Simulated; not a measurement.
# In2Sb4S8Br2, BLYP: a self-consistent calculation at fixed positions

Program: an electronic-structure code (development build), plane waves with its own PAW datasets. The cell is strained, with displaced atoms. It was generated, and needn't be a real material.

## Input

Lengths are in Å, energies in eV and positions fractional. Keys for the starting density, mixing and convergence are left out.

```yaml
crystal:
  lattice:
    - [0.010828, 3.744641, -0.056114]
    - [10.163241, -1.844071, -0.114652]
    - [-4.298067, 2.007763, -10.432139]
  atoms:
    - { symbol: In, position: [0.367714, 0.106735, 0.431183] }
    - { symbol: In, position: [0.682658, 0.895297, 0.556708] }
    - { symbol: Sb, position: [0.042576, 0.308567, 0.217218] }
    - { symbol: Sb, position: [0.951755, 0.681831, 0.783416] }
    - { symbol: Sb, position: [0.711948, 0.327706, 0.90511] }
    - { symbol: Sb, position: [0.284622, 0.684955, 0.093889] }
    - { symbol: S, position: [0.206196, 0.070984, 0.653634] }
    - { symbol: S, position: [0.791494, 0.922155, 0.346229] }
    - { symbol: S, position: [0.335269, 0.495121, 0.864842] }
    - { symbol: S, position: [0.677236, 0.488749, 0.133859] }
    - { symbol: S, position: [0.089355, 0.176284, 0.967816] }
    - { symbol: S, position: [0.905354, 0.833606, 0.024465] }
    - { symbol: S, position: [0.462462, 0.141195, 0.210087] }
    - { symbol: S, position: [0.535587, 0.860151, 0.786495] }
    - { symbol: Br, position: [0.906498, 0.317637, 0.53719] }
    - { symbol: Br, position: [0.094626, 0.665034, 0.453877] }
kpoints:
  mp_grid: { grid: [5, 2, 2], shift: [0.0, 0.5, 0.0] }
magnetization:
  spin_polarized: false
scf:
  occupations: { method: cold, width: 0.0719 }
  lower_state_search: "off"
hamiltonian:
  pseudopotentials: { kind: paw }
  xc: blyp
basis:
  ecutwfc: 420
```

## Result

- Free energy: -50080.1580 eV per cell, -3130.0099 eV per atom (its zero depends on the PAW datasets)
- Energy extrapolated to zero smearing: -50080.1580 eV per cell
- Valence electrons: 148
- k-points at the start of the run: 10
- Spin: not polarised

Electrons near each atom are the smooth valence density's integral over a sphere (radii in Å: In 1.40, Sb 1.40, S 1.32, Br 1.40). The spheres may overlap, only waves up to 11 Å⁻¹ are summed, and the values aren't ionic charges.

| Atom | Electrons |
|---|---|
| In 1 | 11.44 |
| In 2 | 11.45 |
| Sb 3 | 12.98 |
| Sb 4 | 12.93 |
| Sb 5 | 13.01 |
| Sb 6 | 12.89 |
| S 7 | 5.33 |
| S 8 | 5.38 |
| S 9 | 5.36 |
| S 10 | 5.33 |
| S 11 | 5.25 |
| S 12 | 5.24 |
| S 13 | 5.36 |
| S 14 | 5.25 |
| Br 15 | 6.09 |
| Br 16 | 6.06 |

Long-wave Fourier components of the smooth valence density, as its integral over the cell times exp(-iG·r), in electrons:

| h k l | d, Å | Re | Im |
|---|---|---|---|
| 0 0 1 | 10.460 | 8.85 | -0.81 |
| 0 1 0 | 9.450 | 1.36 | -0.83 |
| 0 1 -1 | 8.817 | -13.6 | 1.38 |
| 0 1 1 | 5.996 | -42.3 | -1.35 |
| 0 1 -2 | 5.521 | -1.94 | 1.54 |
| 0 0 2 | 5.230 | 6.92 | 2.03 |
| 0 2 -1 | 5.065 | -12.4 | -0.01 |
| 0 2 0 | 4.725 | -24.0 | 0.87 |
| 0 2 -2 | 4.409 | 2.16 | 0.65 |
| 0 1 2 | 3.993 | 18.9 | -0.13 |
| 0 2 1 | 3.810 | -18.8 | 3.02 |
| 0 1 -3 | 3.752 | -20.5 | 0.46 |
| 1 -1 1 | 3.669 | 8.64 | 0.58 |
| 1 0 0 | 3.655 | 9.45 | 1.98 |

This state isn't known to be the ground state.
